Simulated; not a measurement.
# YGe2Al2B, r2SCAN: a self-consistent calculation at fixed positions

Program: an electronic-structure code (development build), plane waves with its own PAW datasets. The cell is a crystal's, with a point defect. It was generated, and needn't be a real material.

## Input

Lengths are in Å, energies in eV and positions fractional. Keys for the starting density, mixing and convergence are left out.

```yaml
crystal:
  lattice:
    - [4.363391, 0.110306, 0.062982]
    - [-2.086167, 3.747693, 0.007687]
    - [0.100337, 0.07207, 6.753051]
  atoms:
    - { symbol: "Y", position: [0.951907, 0.97956, 0.992378] }
    - { symbol: Ge, position: [0.394034, 0.639478, 0.264816] }
    - { symbol: Ge, position: [0.729047, 0.329525, 0.749463] }
    - { symbol: Al, position: [0.278272, 0.628476, 0.673155] }
    - { symbol: Al, position: [0.653836, 0.316906, 0.337192] }
    - { symbol: B, position: [0.051359, 0.148456, 0.489938] }
kpoints:
  mp_grid: { grid: [5, 5, 3], shift: [0.0, 0.0, 0.0] }
magnetization:
  spin_polarized: false
scf:
  occupations: { method: fermi_dirac, width: 0.029 }
  lower_state_search: "off"
hamiltonian:
  pseudopotentials: { kind: paw }
  xc: r2scan
basis:
  ecutwfc: 500
```

## Result

- Free energy: -13700.5217 eV per cell, -2283.4203 eV per atom (its zero depends on the PAW datasets)
- Energy extrapolated to zero smearing: -13700.5179 eV per cell
- Valence electrons: 48
- k-points at the start of the run: 38
- Spin: not polarised

Electrons near each atom are the smooth valence density's integral over a sphere (radii in Å: Y 1.40, Ge 1.40, Al 1.40, B 1.15). The spheres may overlap, only waves up to 11 Å⁻¹ are summed, and the values aren't ionic charges.

| Atom | Electrons |
|---|---|
| Y 1 | 8.86 |
| Ge 2 | 13.21 |
| Ge 3 | 13.26 |
| Al 4 | 2.26 |
| Al 5 | 2.19 |
| B 6 | 2.41 |

Long-wave Fourier components of the smooth valence density, as its integral over the cell times exp(-iG·r), in electrons:

| h k l | d, Å | Re | Im |
|---|---|---|---|
| 0 0 1 | 6.750 | 3.20 | 0.41 |
| 1 0 0 | 3.864 | -2.71 | 5.41 |
| 0 1 0 | 3.799 | -5.82 | -2.03 |
| 1 -1 0 | 3.701 | -1.70 | 6.56 |
| 1 0 1 | 3.406 | -10.4 | 10.2 |
| 0 0 2 | 3.375 | -13.9 | 2.69 |
| 0 1 1 | 3.339 | 21.6 | 3.02 |
| 1 0 -1 | 3.304 | 20.4 | -4.30 |
| 0 1 -1 | 3.283 | -10.0 | -0.24 |
| 1 -1 1 | 3.265 | 19.8 | -9.10 |
| 1 -1 -1 | 3.226 | -10.6 | 7.67 |
| 1 0 2 | 2.588 | 13.8 | -3.31 |
| 0 1 2 | 2.548 | 13.5 | 0.43 |
| 1 -1 2 | 2.512 | 9.97 | -1.64 |

This state isn't known to be the ground state.
